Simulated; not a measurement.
# Bi4C2O10, PBE: a self-consistent calculation at fixed positions

Program: an electronic-structure code (development build), plane waves with its own PAW datasets. The cell is strained, with displaced atoms. It was generated, and needn't be a real material.

## Input

Lengths are in Å, energies in eV and positions fractional. Keys for the starting density, mixing and convergence are left out.

```yaml
crystal:
  lattice:
    - [-1.940572, 1.891215, 6.922823]
    - [3.886793, -0.060891, 0.018793]
    - [-0.121687, 7.832909, -0.110093]
  atoms:
    - { symbol: Bi, position: [0.006723, 0.987239, 0.0075] }
    - { symbol: Bi, position: [0.98599, 0.968651, 0.514937] }
    - { symbol: Bi, position: [0.362636, 0.673466, 0.668025] }
    - { symbol: Bi, position: [0.38148, 0.740977, 0.150577] }
    - { symbol: C, position: [0.693077, 0.357429, 0.322515] }
    - { symbol: C, position: [0.701596, 0.328719, 0.815115] }
    - { symbol: O, position: [0.205378, 0.066454, 0.187765] }
    - { symbol: O, position: [0.235968, 0.122804, 0.69129] }
    - { symbol: O, position: [0.227142, 0.608345, 0.960857] }
    - { symbol: O, position: [0.206686, 0.607661, 0.456542] }
    - { symbol: O, position: [0.608868, 0.250399, 0.479465] }
    - { symbol: O, position: [0.600108, 0.338479, 0.989216] }
    - { symbol: O, position: [0.605065, 0.279601, 0.694644] }
    - { symbol: O, position: [0.606339, 0.323189, 0.201715] }
    - { symbol: O, position: [0.871242, 0.41964, 0.283244] }
    - { symbol: O, position: [0.877657, 0.445513, 0.782087] }
kpoints:
  mp_grid: { grid: [3, 5, 3], shift: [0.0, 0.0, 0.5] }
magnetization:
  spin_polarized: false
scf:
  occupations: { method: fermi_dirac }
  lower_state_search: "off"
hamiltonian:
  pseudopotentials: { kind: paw }
  xc: pbe
basis:
  ecutwfc: 420
```

## Result

- Free energy: -55748.3641 eV per cell, -3484.2728 eV per atom (its zero depends on the PAW datasets)
- Energy extrapolated to zero smearing: -55748.2722 eV per cell
- Valence electrons: 128
- k-points at the start of the run: 23
- Spin: not polarised

Electrons near each atom are the smooth valence density's integral over a sphere (radii in Å: Bi 1.40, C 1.06, O 0.95). The spheres may overlap, only waves up to 11 Å⁻¹ are summed, and the values aren't ionic charges.

| Atom | Electrons |
|---|---|
| Bi 1 | 12.53 |
| Bi 2 | 12.47 |
| Bi 3 | 12.86 |
| Bi 4 | 12.89 |
| C 5 | 6.41 |
| C 6 | 5.82 |
| O 7 | 5.71 |
| O 8 | 5.69 |
| O 9 | 5.70 |
| O 10 | 5.60 |
| O 11 | 6.02 |
| O 12 | 5.84 |
| O 13 | 5.95 |
| O 14 | 6.05 |
| O 15 | 5.99 |
| O 16 | 6.00 |

Long-wave Fourier components of the smooth valence density, as the integral over the cell of the density times exp(-iG·r), in electrons:

| h k l | d, Å | Re | Im |
|---|---|---|---|
| 0 0 1 | 7.591 | 0.97 | 0.89 |
| 1 0 0 | 6.957 | -0.03 | -11.8 |
| 1 0 1 | 5.902 | 0.28 | -2.27 |
| 1 0 -1 | 4.597 | -2.85 | -2.53 |
| 0 0 2 | 3.795 | 1.71 | -18.2 |
| 0 1 0 | 3.751 | -3.38 | -5.58 |
| 1 0 2 | 3.741 | -0.30 | 10.2 |
| 1 -1 0 | 3.733 | -10.5 | -12.5 |
| 2 0 1 | 3.506 | -1.75 | -2.49 |
| 1 -1 1 | 3.487 | -0.79 | 1.04 |
| 2 0 0 | 3.479 | 0.55 | -0.52 |
| 0 1 1 | 3.410 | 0.73 | -0.47 |
| 0 1 -1 | 3.317 | -1.53 | 4.31 |
| 1 -1 -1 | 3.228 | 3.98 | -2.72 |

This state isn't known to be the ground state.
